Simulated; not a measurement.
# N2Cl2Sr4, PBE: a self-consistent calculation at fixed positions

Program: an electronic-structure code (development build), plane waves with its own PAW datasets. The cell is strained, with displaced atoms. It was generated, and needn't be a real material.

## Input

Lengths are in Å, energies in eV and positions fractional. Keys for the starting density, mixing and convergence are left out.

```yaml
crystal:
  lattice:
    - [5.816832, 3.423838, 0.034938]
    - [-1.843678, 3.258832, -0.0126]
    - [1.981522, 1.1398, 6.998822]
  atoms:
    - { symbol: "N", position: [0.99956, 0.496416, 0.502109] }
    - { symbol: "N", position: [0.514889, 0.016899, 0.489144] }
    - { symbol: Cl, position: [0.00346, 0.981131, 0.99548] }
    - { symbol: Cl, position: [0.501632, 0.497447, 0.006124] }
    - { symbol: Sr, position: [0.271013, 0.5013, 0.687719] }
    - { symbol: Sr, position: [0.777014, 0.998986, 0.700336] }
    - { symbol: Sr, position: [0.225524, 0.98446, 0.311982] }
    - { symbol: Sr, position: [0.731958, 0.493154, 0.302946] }
kpoints:
  mp_grid: { grid: [3, 5, 3], shift: [0.0, 0.5, 0.0] }
magnetization:
  spin_polarized: false
scf:
  occupations: { method: fermi_dirac }
  lower_state_search: "off"
hamiltonian:
  pseudopotentials: { kind: paw }
  xc: pbe
basis:
  ecutwfc: 420
```

## Result

- Free energy: -17115.0261 eV per cell, -2139.3783 eV per atom (its zero depends on the PAW datasets)
- Energy extrapolated to zero smearing: -17115.0261 eV per cell
- Valence electrons: 64
- k-points at the start of the run: 23
- Spin: not polarised

Electrons near each atom are the smooth valence density's integral over a sphere (radii in Å: N 1.02, Cl 1.28, Sr 1.40). The spheres may overlap, only waves up to 11 Å⁻¹ are summed, and the values aren't ionic charges.

| Atom | Electrons |
|---|---|
| N 1 | 4.73 |
| N 2 | 4.71 |
| Cl 3 | 6.27 |
| Cl 4 | 6.27 |
| Sr 5 | 8.15 |
| Sr 6 | 8.16 |
| Sr 7 | 8.17 |
| Sr 8 | 8.18 |

Long-wave Fourier components of the smooth valence density, as its integral over the cell times exp(-iG·r), in electrons:

| h k l | d, Å | Re | Im |
|---|---|---|---|
| 0 0 1 | 6.987 | -9.22 | -0.30 |
| 1 0 0 | 6.404 | 0.62 | 0.42 |
| 1 0 1 | 5.701 | -0.14 | 1.26 |
| 1 0 -1 | 4.118 | -0.24 | -0.41 |
| 0 1 0 | 3.744 | -0.09 | 0.33 |
| 1 0 2 | 3.578 | -0.57 | -0.56 |
| 0 0 2 | 3.493 | 0.01 | 0.53 |
| 2 0 1 | 3.337 | 1.79 | 0.21 |
| 0 1 -1 | 3.309 | -0.01 | 0.55 |
| 0 1 1 | 3.291 | 0.27 | 1.00 |
| 1 1 0 | 3.258 | 3.83 | 1.19 |
| 1 -1 0 | 3.206 | 2.18 | -0.73 |
| 2 0 0 | 3.202 | -4.08 | -0.59 |
| 1 1 1 | 3.145 | -4.48 | -0.50 |

This state isn't known to be the ground state.
